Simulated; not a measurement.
# Sb3CuHf2, PBE: a self-consistent calculation at fixed positions

Program: an electronic-structure code (development build), plane waves with its own PAW datasets. The cell is strained, with displaced atoms. It was generated, and needn't be a real material.

## Input

Lengths are in Å, energies in eV and positions fractional. Keys for the starting density, mixing and convergence are left out.

```yaml
crystal:
  lattice:
    - [4.042385, -0.024, -0.036379]
    - [-0.024, 3.98148, -0.045205]
    - [-0.079729, -0.099073, 8.691815]
  atoms:
    - { symbol: Sb, position: [0.54077, 0.550727, 0.004313] }
    - { symbol: Cu, position: [0.99427, 0.010685, 0.974733] }
    - { symbol: Hf, position: [0.004913, 0.557443, 0.733024] }
    - { symbol: Hf, position: [0.538281, 0.056983, 0.277281] }
    - { symbol: Sb, position: [0.072071, 0.509134, 0.375084] }
    - { symbol: Sb, position: [0.447588, 0.952837, 0.641093] }
kpoints:
  mp_grid: { grid: [5, 5, 2], shift: [0.5, 0.0, 0.5] }
magnetization:
  spin_polarized: false
scf:
  occupations: { method: cold, width: 0.2482 }
  lower_state_search: "off"
hamiltonian:
  pseudopotentials: { kind: paw }
  xc: pbe
basis:
  ecutwfc: 420
```

## Result

- Free energy: -57522.0380 eV per cell, -9587.0063 eV per atom (its zero depends on the PAW datasets)
- Energy extrapolated to zero smearing: -57522.0359 eV per cell
- Valence electrons: 116
- k-points at the start of the run: 25
- Spin: not polarised

Electrons near each atom are the smooth valence density's integral over a sphere (radii in Å: Sb 1.40, Cu 1.40, Hf 1.40). The spheres may overlap, only waves up to 11 Å⁻¹ are summed, and the values aren't ionic charges.

| Atom | Electrons |
|---|---|
| Sb 1 | 13.16 |
| Cu 2 | 18.41 |
| Hf 3 | 24.01 |
| Hf 4 | 23.84 |
| Sb 5 | 13.26 |
| Sb 6 | 13.32 |

Long-wave Fourier components of the smooth valence density, as its integral over the cell times exp(-iG·r), in electrons:

| h k l | d, Å | Re | Im |
|---|---|---|---|
| 0 0 1 | 8.689 | 6.56 | 3.70 |
| 0 0 2 | 4.345 | -15.4 | 7.42 |
| 1 0 0 | 4.042 | 5.75 | -0.78 |
| 0 1 0 | 3.981 | 5.37 | 6.21 |
| 1 0 -1 | 3.691 | 1.77 | -18.8 |
| 0 1 -1 | 3.651 | 20.9 | 18.6 |
| 1 0 1 | 3.639 | 10.9 | 34.2 |
| 0 1 1 | 3.588 | -9.45 | -17.8 |
| 1 0 -2 | 2.987 | 6.34 | -11.9 |
| 0 1 -2 | 2.969 | -1.57 | 4.26 |
| 1 0 2 | 2.932 | 5.36 | 11.7 |
| 0 1 2 | 2.902 | 10.1 | -2.17 |
| 0 0 3 | 2.896 | 48.7 | 2.44 |
| 1 -1 0 | 2.854 | -26.2 | -2.46 |

This state isn't known to be the ground state.
